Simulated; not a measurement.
# Si2As2Ta2, PBE: a self-consistent calculation at fixed positions

Program: an electronic-structure code (development build), plane waves with its own PAW datasets. The cell is strained, with displaced atoms. It was generated, and needn't be a real material.

## Input

Lengths are in Å, energies in eV and positions fractional. Keys for the starting density, mixing and convergence are left out.

```yaml
crystal:
  lattice:
    - [3.510639, -0.028419, -0.011162]
    - [-0.028419, 3.559065, 0.011355]
    - [-0.025064, 0.025498, 7.933736]
  atoms:
    - { symbol: Si, position: [0.03429, 0.015759, 0.992868] }
    - { symbol: Si, position: [0.485838, 0.490829, 0.013153] }
    - { symbol: As, position: [0.470649, 0.983274, 0.610817] }
    - { symbol: As, position: [0.030566, 0.540953, 0.421959] }
    - { symbol: Ta, position: [0.524329, 0.963692, 0.281968] }
    - { symbol: Ta, position: [0.007987, 0.505572, 0.741558] }
kpoints:
  mp_grid: { grid: [5, 5, 3], shift: [0.0, 0.5, 0.0] }
magnetization:
  spin_polarized: false
scf:
  occupations: { method: fermi_dirac }
  lower_state_search: "off"
hamiltonian:
  pseudopotentials: { kind: paw }
  xc: pbe
basis:
  ecutwfc: 420
```

## Result

- Free energy: -30850.2722 eV per cell, -5141.7120 eV per atom (its zero depends on the PAW datasets)
- Energy extrapolated to zero smearing: -30850.2485 eV per cell
- Valence electrons: 64
- k-points at the start of the run: 38
- Spin: not polarised

Electrons near each atom are the smooth valence density's integral over a sphere (radii in Å: Si 1.40, As 1.40, Ta 1.40). The spheres may overlap, only waves up to 11 Å⁻¹ are summed, and the values aren't ionic charges.

| Atom | Electrons |
|---|---|
| Si 1 | 3.67 |
| Si 2 | 3.66 |
| As 3 | 14.42 |
| As 4 | 14.45 |
| Ta 5 | 11.24 |
| Ta 6 | 11.36 |

Long-wave Fourier components of the smooth valence density, as its integral over the cell times exp(-iG·r), in electrons:

| h k l | d, Å | Re | Im |
|---|---|---|---|
| 0 0 1 | 7.934 | -19.4 | 2.48 |
| 0 0 2 | 3.967 | -4.01 | 0.53 |
| 0 1 0 | 3.559 | 0.06 | 5.83 |
| 1 0 0 | 3.510 | 0.05 | -3.85 |
| 0 1 1 | 3.255 | 1.86 | -6.07 |
| 0 1 -1 | 3.239 | -1.97 | -1.55 |
| 1 0 -1 | 3.217 | -1.89 | 0.01 |
| 1 0 1 | 3.203 | 1.55 | 5.22 |
| 0 1 2 | 2.657 | -4.26 | -13.6 |
| 0 0 3 | 2.644 | 8.94 | -2.15 |
| 0 1 -2 | 2.641 | -1.27 | 13.5 |
| 1 0 -2 | 2.637 | 3.48 | -15.8 |
| 1 0 2 | 2.621 | 2.35 | 11.8 |
| 1 -1 0 | 2.519 | -26.6 | 0.71 |

This state isn't known to be the ground state.
